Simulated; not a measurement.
# Nb2Mg2CZn, a composed functional: a self-consistent calculation at fixed positions

Program: an electronic-structure code (development build), plane waves with its own PAW datasets. The cell is a crystal's, with a point defect. It was generated, and needn't be a real material.

## Input

Lengths are in Å, energies in eV and positions fractional. Keys for the starting density, mixing and convergence are left out.

```yaml
crystal:
  lattice:
    - [3.35088, 0.033934, 0.047279]
    - [-1.646052, 2.781063, -0.065368]
    - [0.123614, -0.125981, 8.6222]
  atoms:
    - { symbol: Nb, position: [0.319686, 0.648445, 0.144825] }
    - { symbol: Nb, position: [0.644639, 0.33287, 0.850374] }
    - { symbol: Mg, position: [0.346791, 0.658478, 0.673371] }
    - { symbol: Mg, position: [0.684773, 0.366253, 0.340712] }
    - { symbol: C, position: [0.989306, 0.006873, 0.998636] }
    - { symbol: Zn, position: [0.066395, 0.912482, 0.501973] }
kpoints:
  mp_grid: { grid: [6, 6, 2], shift: [0.0, 0.0, 0.5] }
magnetization:
  spin_polarized: false
scf:
  occupations: { method: fermi_dirac, width: 0.0959 }
  lower_state_search: "off"
hamiltonian:
  pseudopotentials: { kind: paw }
  xc: { exchange: { rpbe: 0.39, slater: 0.61 }, correlation: lda }
total_charge: 2
basis:
  ecutwfc: 420
```

## Result

- Free energy: -16405.7001 eV per cell, -2734.2833 eV per atom (its zero depends on the PAW datasets)
- Energy extrapolated to zero smearing: -16405.6636 eV per cell
- Valence electrons: 60
- k-points at the start of the run: 36
- Spin: not polarised

Electrons near each atom are the smooth valence density's integral over a sphere (radii in Å: Nb 1.40, Mg 1.40, C 1.06, Zn 1.40). The spheres may overlap, only waves up to 11 Å⁻¹ are summed, and the values aren't ionic charges.

| Atom | Electrons |
|---|---|
| Nb 1 | 11.23 |
| Nb 2 | 11.29 |
| Mg 3 | 9.72 |
| Mg 4 | 9.66 |
| C 5 | 3.70 |
| Zn 6 | 11.44 |

Long-wave Fourier components of the smooth valence density, as its integral over the cell times exp(-iG·r), in electrons:

| h k l | d, Å | Re | Im |
|---|---|---|---|
| 0 0 1 | 8.617 | -2.80 | 0.81 |
| 0 0 2 | 4.308 | -0.21 | 0.40 |
| 1 0 0 | 2.901 | -3.70 | -3.28 |
| 0 0 3 | 2.872 | -4.11 | -2.05 |
| 1 -1 0 | 2.847 | -4.10 | -6.73 |
| 0 1 0 | 2.797 | -6.07 | 4.40 |
| 1 0 1 | 2.757 | -3.60 | 0.00 |
| 1 0 -1 | 2.741 | -7.88 | 4.13 |
| 1 -1 1 | 2.736 | -4.89 | 7.85 |
| 0 1 -1 | 2.684 | -2.89 | -5.29 |
| 1 -1 -1 | 2.672 | -0.47 | 6.53 |
| 0 1 1 | 2.637 | -6.02 | -3.20 |
| 1 -1 2 | 2.420 | 28.4 | -6.50 |
| 1 0 2 | 2.417 | -4.91 | -2.75 |

This state isn't known to be the ground state.
